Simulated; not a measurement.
# SrCoF6, a composed functional: a self-consistent calculation at fixed positions

Program: an electronic-structure code (development build), plane waves with its own PAW datasets. The cell is a known structure type with other elements put in, then strained and with its atoms displaced. It was generated, and needn't be a real material.

## Input

Lengths are in Å, energies in eV and positions fractional. Keys for the starting density, mixing and convergence are left out.

```yaml
crystal:
  lattice:
    - [3.592565, 2.119003, 2.272036]
    - [-3.597103, 2.099743, 2.296999]
    - [-0.018949, -4.212961, 2.279193]
  atoms:
    - { symbol: Sr, position: [0.466697, 0.523137, 0.467002] }
    - { symbol: Co, position: [0.006188, 0.968862, 0.999803], spin: 3.0 }
    - { symbol: F, position: [0.334594, 0.912532, 0.276783] }
    - { symbol: F, position: [0.244241, 0.224506, 0.917657] }
    - { symbol: F, position: [0.905997, 0.274683, 0.252217] }
    - { symbol: F, position: [0.730272, 0.026264, 0.71683] }
    - { symbol: F, position: [0.111802, 0.663517, 0.688687] }
    - { symbol: F, position: [0.72764, 0.7117, 0.065832] }
kpoints:
  mp_grid: { grid: [4, 4, 4], shift: [0.5, 0.0, 0.0] }
magnetization:
  spin_polarized: true
scf:
  occupations: { method: fermi_dirac, width: 0.0943 }
hamiltonian:
  pseudopotentials: { kind: paw }
  xc: { exchange: r2scan, correlation: pbe }
basis:
  ecutwfc: 500
```

## Result

- Free energy: -13548.3236 eV per cell, -1693.5404 eV per atom (its zero depends on the PAW datasets)
- Energy extrapolated to zero smearing: -13548.3224 eV per cell
- Valence electrons: 69
- k-points at the start of the run: 32
- Spin: collinear
- Total spin moment of the cell: about 1.0 μB

Electrons near each atom are the smooth valence density's integral over a sphere (radii in Å: Sr 1.40, Co 1.39, F 0.96). The spheres may overlap, only waves up to 11 Å⁻¹ are summed, and the values aren't ionic charges. The spin moments are the program's own, from other spheres that don't overlap.

| Atom | Electrons | Spin moment, μB |
|---|---|---|
| Sr 1 | 8.00 | 0.00 |
| Co 2 | 18.14 | 0.82 |
| F 3 | 6.73 | 0.00 |
| F 4 | 6.78 | 0.08 |
| F 5 | 6.68 | -0.06 |
| F 6 | 6.72 | 0.00 |
| F 7 | 6.71 | -0.03 |
| F 8 | 6.74 | 0.07 |

Long-wave Fourier components of the smooth valence density, as its integral over the cell times exp(-iG·r), in electrons:

| h k l | d, Å | Re | Im |
|---|---|---|---|
| 0 0 1 | 4.641 | 14.2 | -1.30 |
| 0 1 0 | 4.626 | 14.4 | 5.15 |
| 1 0 0 | 4.610 | 13.3 | -1.77 |
| 1 0 -1 | 3.644 | 15.8 | -1.21 |
| 0 1 -1 | 3.628 | 18.3 | -1.20 |
| 1 -1 0 | 3.595 | 13.1 | 2.94 |
| 1 1 0 | 3.013 | 9.78 | -0.50 |
| 0 1 1 | 3.011 | 14.0 | 0.65 |
| 1 0 1 | 2.993 | 16.1 | 4.49 |
| 1 1 -1 | 2.872 | 18.4 | -0.45 |
| 1 -1 -1 | 2.854 | 21.5 | -7.05 |
| 1 -1 1 | 2.830 | 18.4 | -3.62 |
| 0 0 2 | 2.321 | 2.45 | -1.55 |
| 0 2 0 | 2.313 | 4.25 | -0.54 |

This state isn't known to be the ground state.
